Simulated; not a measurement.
# CsTa3O10Ca2, a composed functional: a self-consistent calculation at fixed positions

Program: an electronic-structure code (development build), plane waves with its own PAW datasets. The cell is strained, with displaced atoms. It was generated, and needn't be a real material.

## Input

Lengths are in Å, energies in eV and positions fractional. Keys for the starting density, mixing and convergence are left out.

```yaml
crystal:
  lattice:
    - [3.94148072, 0.0146965, 0.00550638]
    - [0.0146965, 3.92782188, 0.02846608]
    - [0.0217267, 0.11231949, 15.64096231]
  atoms:
    - { symbol: Cs, position: [0.48390879, 0.49099016, 0.49435954] }
    - { symbol: Ta, position: [0.04563424, 0.00231377, 0.99929588] }
    - { symbol: Ta, position: [0.9648845, 0.00702902, 0.27852255] }
    - { symbol: Ta, position: [0.01956493, 0.99765487, 0.71328997] }
    - { symbol: O, position: [0.02211177, 0.51026939, 0.2530866] }
    - { symbol: O, position: [0.4981927, 0.05401699, 0.25484524] }
    - { symbol: O, position: [0.02502768, 0.54023868, 0.7395963] }
    - { symbol: O, position: [0.52236681, 0.02270659, 0.75263282] }
    - { symbol: O, position: [0.01468907, 0.97876812, 0.12113214] }
    - { symbol: O, position: [0.96643632, 0.02759901, 0.86820817] }
    - { symbol: O, position: [0.96917429, 0.99448011, 0.38475522] }
    - { symbol: O, position: [0.01570252, 0.0095026, 0.61259526] }
    - { symbol: Ca, position: [0.47234428, 0.50096629, 0.14804723] }
    - { symbol: Ca, position: [0.53628282, 0.51444306, 0.84509074] }
    - { symbol: O, position: [0.02345076, 0.48447716, 0.01094061] }
    - { symbol: O, position: [0.48758104, 0.00542089, 0.00121173] }
kpoints:
  mp_grid: { grid: [5, 5, 2], shift: [0.5, 0.0, 0.5] }
magnetization:
  spin_polarized: false
scf:
  occupations: { method: fermi_dirac }
  lower_state_search: "off"
hamiltonian:
  pseudopotentials: { kind: paw }
  xc: { exchange: r2scan, correlation: pbe }
basis:
  ecutwfc: 500
```

## Result

- Free energy: -44863.4246 eV per cell, -2803.9640 eV per atom (its zero depends on the PAW datasets)
- Energy extrapolated to zero smearing: -44863.4246 eV per cell
- Valence electrons: 128
- k-points at the start of the run: 25
- Spin: not polarised

Electrons near each atom are the smooth valence density's integral over a sphere (radii in Å: Cs 1.40, Ta 1.40, O 0.95, Ca 1.40). The spheres may overlap, only waves up to 11 Å⁻¹ are summed, and the values aren't ionic charges.

| Atom | Electrons |
|---|---|
| Cs 1 | 6.69 |
| Ta 2 | 12.32 |
| Ta 3 | 12.43 |
| Ta 4 | 12.85 |
| O 5 | 5.83 |
| O 6 | 5.86 |
| O 7 | 5.88 |
| O 8 | 5.81 |
| O 9 | 5.80 |
| O 10 | 5.72 |
| O 11 | 5.94 |
| O 12 | 6.10 |
| Ca 13 | 8.33 |
| Ca 14 | 8.34 |
| O 15 | 5.86 |
| O 16 | 5.94 |

Long-wave Fourier components of the smooth valence density, as its integral over the cell times exp(-iG·r), in electrons:

| h k l | d, Å | Re | Im |
|---|---|---|---|
| 0 0 1 | 15.640 | 20.9 | -0.38 |
| 0 0 2 | 7.820 | -18.2 | -1.51 |
| 0 0 3 | 5.213 | 10.9 | -2.53 |
| 1 0 0 | 3.941 | 27.0 | -2.59 |
| 0 1 0 | 3.927 | 27.3 | -1.83 |
| 0 0 4 | 3.910 | 23.6 | -2.34 |
| 1 0 1 | 3.824 | 0.05 | -2.84 |
| 0 1 1 | 3.822 | -0.20 | 0.68 |
| 1 0 -1 | 3.819 | 0.79 | -2.83 |
| 0 1 -1 | 3.796 | 2.72 | -1.11 |
| 0 1 2 | 3.530 | -3.67 | 0.65 |
| 1 0 2 | 3.523 | -11.4 | -6.28 |
| 1 0 -2 | 3.516 | 1.58 | -1.45 |
| 0 1 -2 | 3.490 | -5.54 | -0.94 |

This state isn't known to be the ground state.
